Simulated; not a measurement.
# K2NaF6Mo, PBE +U: a self-consistent calculation at fixed positions

Program: an electronic-structure code (development build), plane waves with its own PAW datasets. The cell is strained, with displaced atoms. It was generated, and needn't be a real material.

## Input

Lengths are in Å, energies in eV and positions fractional. Keys for the starting density, mixing and convergence are left out.

```yaml
crystal:
  lattice:
    - [0.069633, 4.134295, 4.070718]
    - [4.215673, -0.006771, 4.147122]
    - [4.264339, 4.259365, -0.055437]
  symmetry: { detect: false, time_reversal: true }
  atoms:
    - { symbol: K, position: [0.278216, 0.211377, 0.237827] }
    - { symbol: K, position: [0.753957, 0.748058, 0.763281] }
    - { symbol: Na, position: [0.504771, 0.521832, 0.485793] }
    - { symbol: F, position: [0.741154, 0.273215, 0.232414] }
    - { symbol: F, position: [0.214372, 0.779192, 0.268938] }
    - { symbol: F, position: [0.234634, 0.761442, 0.789352] }
    - { symbol: F, position: [0.75736, 0.227728, 0.7621] }
    - { symbol: F, position: [0.209123, 0.250296, 0.804488] }
    - { symbol: F, position: [0.79555, 0.745581, 0.232235] }
    - { symbol: Mo, position: [0.995891, 0.984047, 0.990024], spin: 2.0 }
kpoints:
  mp_grid: { grid: [4, 4, 4], shift: [0.5, 0.5, 0.5] }
magnetization:
  spin_polarized: true
scf:
  occupations: { method: fermi_dirac }
  lower_state_search: "off"
hamiltonian:
  pseudopotentials: { kind: paw }
  xc: pbe
  hubbard:
    projectors: all-electron-ortho-atomic
    sites: [{ l: d, u_eff: 2.77, site: 9 }]
    double_counting: amf
basis:
  ecutwfc: 420
```

## Result

- Free energy: -14376.9997 eV per cell, -1437.7000 eV per atom (its zero depends on the PAW datasets)
- Energy extrapolated to zero smearing: -14376.9997 eV per cell
- Valence electrons: 83
- k-points at the start of the run: 32
- Spin: collinear
- Total spin moment of the cell: about 1.0 μB

Electrons near each atom are the smooth valence density's integral over a sphere (radii in Å: K 1.40, Na 1.40, F 0.96, Mo 1.40). The spheres may overlap, only waves up to 11 Å⁻¹ are summed, and the values aren't ionic charges. The spin moments are the program's own, from other spheres that don't overlap.

| Atom | Electrons | Spin moment, μB |
|---|---|---|
| K 1 | 7.83 | 0.00 |
| K 2 | 7.82 | 0.00 |
| Na 3 | 8.64 | 0.00 |
| F 4 | 6.71 | 0.01 |
| F 5 | 6.73 | 0.02 |
| F 6 | 6.86 | 0.03 |
| F 7 | 6.76 | 0.03 |
| F 8 | 6.75 | 0.02 |
| F 9 | 6.84 | 0.03 |
| Mo 10 | 13.64 | 0.41 |

Eigenvalues of the Hubbard occupation matrices (spin up; spin down):

- Mo 10 4d: 0.14 0.23 0.25 0.98 0.98; 0.15 0.15 0.24 0.26 0.98

Long-wave Fourier components of the smooth valence density, as the integral over the cell of the density times exp(-iG·r), in electrons:

| h k l | d, Å | Re | Im |
|---|---|---|---|
| 0 0 1 | 4.914 | 9.03 | -0.58 |
| 0 1 0 | 4.840 | 5.91 | 2.18 |
| 1 1 1 | 4.828 | 2.39 | 2.17 |
| 1 0 0 | 4.723 | 7.26 | 0.76 |
| 0 1 1 | 4.204 | 17.0 | -0.84 |
| 1 0 1 | 4.197 | 16.9 | 1.26 |
| 1 1 0 | 4.135 | 17.3 | 0.12 |
| 1 1 2 | 3.013 | 13.3 | 2.91 |
| 0 1 -1 | 2.994 | 13.4 | -2.56 |
| 1 2 1 | 2.956 | 12.5 | 5.09 |
| 1 0 -1 | 2.940 | 14.3 | -2.54 |
| 1 -1 0 | 2.929 | 12.9 | -5.52 |
| 2 1 1 | 2.900 | 13.2 | 0.58 |
| 1 0 2 | 2.569 | 3.75 | -0.40 |

This state isn't known to be the ground state.
